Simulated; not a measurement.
# SnBeAu, PBE: a self-consistent calculation at fixed positions

Program: an electronic-structure code (development build), plane waves with its own PAW datasets. The cell is a known structure type with other elements put in, then strained and with its atoms displaced. It was generated, and needn't be a real material.

## Input

Lengths are in Å, energies in eV and positions fractional. Keys for the starting density, mixing and convergence are left out.

```yaml
crystal:
  lattice:
    - [-0.077276, 3.03058, 3.165229]
    - [3.035886, -0.095512, 3.183465]
    - [2.96319, 2.976119, -0.022816]
  atoms:
    - { symbol: Sn, position: [0.481386, 0.467547, 0.467765] }
    - { symbol: Be, position: [0.962655, 0.930441, 0.111953] }
    - { symbol: Au, position: [0.246304, 0.241544, 0.254676] }
kpoints:
  mp_grid: { grid: [5, 5, 5], shift: [0.0, 0.0, 0.5] }
magnetization:
  spin_polarized: false
scf:
  occupations: { method: fermi_dirac, width: 0.0922 }
  lower_state_search: "off"
hamiltonian:
  pseudopotentials: { kind: paw }
  xc: pbe
basis:
  ecutwfc: 420
```

## Result

- Free energy: -19265.4176 eV per cell, -6421.8059 eV per atom (its zero depends on the PAW datasets)
- Energy extrapolated to zero smearing: -19265.4084 eV per cell
- Valence electrons: 35
- k-points at the start of the run: 63
- Spin: not polarised

Electrons near each atom are the smooth valence density's integral over a sphere (radii in Å: Sn 1.40, Be 1.31, Au 1.40). The spheres may overlap, only waves up to 11 Å⁻¹ are summed, and the values aren't ionic charges.

| Atom | Electrons |
|---|---|
| Sn 1 | 12.46 |
| Be 2 | 1.54 |
| Au 3 | 18.13 |

Long-wave Fourier components of the smooth valence density, as its integral over the cell times exp(-iG·r), in electrons:

| h k l | d, Å | Re | Im |
|---|---|---|---|
| 0 1 0 | 3.641 | -7.83 | -15.1 |
| 1 0 0 | 3.613 | -8.27 | -14.4 |
| 0 0 1 | 3.523 | -8.87 | -15.6 |
| 1 1 1 | 3.490 | -7.81 | 8.53 |
| 1 1 0 | 3.186 | -3.71 | 2.14 |
| 1 0 1 | 3.048 | -3.59 | 2.41 |
| 0 1 1 | 3.035 | -3.78 | 2.82 |
| 0 1 -1 | 2.217 | 14.2 | 0.79 |
| 1 -1 0 | 2.206 | 14.0 | -0.77 |
| 1 0 -1 | 2.200 | 14.0 | 0.02 |
| 1 2 1 | 2.195 | 12.4 | 4.66 |
| 2 1 1 | 2.188 | 12.7 | 4.00 |
| 1 1 2 | 2.100 | 11.7 | 3.73 |
| 1 2 0 | 1.920 | -5.07 | 3.91 |

This state isn't known to be the ground state.
